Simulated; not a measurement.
# W2Ge2B2, r2SCAN: a self-consistent calculation at fixed positions

Program: an electronic-structure code (development build), plane waves with its own PAW datasets. The cell is disordered. It was generated, and needn't be a real material.

## Input

Lengths are in Å, energies in eV and positions fractional. Keys for the starting density, mixing and convergence are left out.

```yaml
crystal:
  lattice:
    - [4.465098, -0.386855, 0.391911]
    - [0.497244, 4.210929, 0.225783]
    - [-0.891823, -0.078425, 4.224953]
  atoms:
    - { symbol: W, position: [0.48793, 0.870868, 0.913202] }
    - { symbol: W, position: [0.08539, 0.398022, 0.942921] }
    - { symbol: Ge, position: [0.758788, 0.684791, 0.445614] }
    - { symbol: Ge, position: [0.138996, 0.042382, 0.421527] }
    - { symbol: B, position: [0.969841, 0.906802, 0.826197] }
    - { symbol: B, position: [0.608467, 0.358402, 0.117173] }
kpoints:
  mp_grid: { grid: [4, 4, 4], shift: [0.0, 0.5, 0.0] }
magnetization:
  spin_polarized: false
scf:
  occupations: { method: fermi_dirac }
  lower_state_search: "off"
hamiltonian:
  pseudopotentials: { kind: paw }
  xc: r2scan
basis:
  ecutwfc: 500
```

## Result

- Free energy: -29709.0765 eV per cell, -4951.5128 eV per atom (its zero depends on the PAW datasets)
- Energy extrapolated to zero smearing: -29709.0265 eV per cell
- Valence electrons: 62
- k-points at the start of the run: 32
- Spin: not polarised

Electrons near each atom are the smooth valence density's integral over a sphere (radii in Å: W 1.40, Ge 1.40, B 1.15). The spheres may overlap, only waves up to 11 Å⁻¹ are summed, and the values aren't ionic charges.

| Atom | Electrons |
|---|---|
| W 1 | 12.76 |
| W 2 | 12.67 |
| Ge 3 | 13.61 |
| Ge 4 | 13.41 |
| B 5 | 3.26 |
| B 6 | 2.87 |

Long-wave Fourier components of the smooth valence density, as its integral over the cell times exp(-iG·r), in electrons:

| h k l | d, Å | Re | Im |
|---|---|---|---|
| 1 0 0 | 4.464 | 7.04 | -1.62 |
| 0 0 1 | 4.288 | -0.31 | 0.00 |
| 0 1 0 | 4.243 | 5.76 | 8.21 |
| 1 0 -1 | 3.294 | -8.76 | -3.48 |
| 1 1 0 | 3.134 | -15.1 | -17.9 |
| 0 1 1 | 3.038 | -6.86 | -7.14 |
| 1 -1 0 | 3.020 | 9.69 | 0.04 |
| 0 1 -1 | 2.995 | -4.97 | -5.17 |
| 1 0 1 | 2.924 | -4.73 | -8.44 |
| 1 1 -1 | 2.623 | -0.60 | 8.93 |
| 1 -1 -1 | 2.581 | -11.3 | 24.3 |
| 1 1 1 | 2.447 | -5.52 | 3.07 |
| 1 -1 1 | 2.370 | -25.1 | 6.71 |
| 2 0 0 | 2.232 | -1.46 | -10.8 |

This state isn't known to be the ground state.
